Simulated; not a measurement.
# FH2, a composed functional: a self-consistent calculation at fixed positions

Program: an electronic-structure code (development build), plane waves with its own PAW datasets. The cell is a known structure type with other elements put in, at an estimated volume. It was generated, and needn't be a real material.

## Input

Lengths are in Å, energies in eV and positions fractional. Keys for the starting density, mixing and convergence are left out.

```yaml
crystal:
  lattice:
    - [0.0, 2.209736, 2.209736]
    - [2.209736, 0.0, 2.209736]
    - [2.209736, 2.209736, 0.0]
  atoms:
    - { symbol: F, position: [0.0, 0.0, 0.0] }
    - { symbol: H, position: [0.25, 0.25, 0.25] }
    - { symbol: H, position: [0.75, 0.75, 0.75] }
kpoints:
  mp_grid: { grid: [7, 7, 7], shift: [0.0, 0.0, 0.0] }
magnetization:
  spin_polarized: false
scf:
  occupations: { method: methfessel_paxton, width: 0.086 }
  lower_state_search: "off"
hamiltonian:
  pseudopotentials: { kind: paw }
  xc: { exchange: r2scan, correlation: pbesol }
basis:
  ecutwfc: 500
```

## Result

- Free energy: -837.8815 eV per cell, -279.2938 eV per atom (its zero depends on the PAW datasets)
- Energy extrapolated to zero smearing: -837.8818 eV per cell
- Valence electrons: 9
- k-points at the start of the run: 20
- Spin: not polarised

Electrons near each atom are the smooth valence density's integral over a sphere (radii in Å: F 0.96, H 0.66). The spheres may overlap, only waves up to 11 Å⁻¹ are summed, and the values aren't ionic charges.

| Atom | Electrons |
|---|---|
| F 1 | 6.58 |
| H 2 | 0.36 |
| H 3 | 0.36 |

Long-wave Fourier components of the smooth valence density, as its integral over the cell times exp(-iG·r), in electrons:

| h k l | d, Å | Re | Im |
|---|---|---|---|
| 0 0 1 | 2.552 | 4.90 | 0.00 |
| 0 1 0 | 2.552 | 4.90 | 0.00 |
| 1 0 0 | 2.552 | 4.90 | 0.00 |
| 1 1 1 | 2.552 | 4.90 | 0.00 |
| 0 1 1 | 2.210 | 3.74 | 0.00 |
| 1 0 1 | 2.210 | 3.74 | 0.00 |
| 1 1 0 | 2.210 | 3.74 | 0.00 |
| 0 1 -1 | 1.562 | 3.11 | 0.00 |
| 1 0 -1 | 1.562 | 3.11 | 0.00 |
| 1 1 2 | 1.562 | 3.11 | 0.00 |
| 1 2 1 | 1.562 | 3.11 | 0.00 |
| 1 -1 0 | 1.562 | 3.11 | 0.00 |
| 2 1 1 | 1.562 | 3.11 | 0.00 |
| 0 1 2 | 1.333 | 2.09 | 0.00 |

This state isn't known to be the ground state.
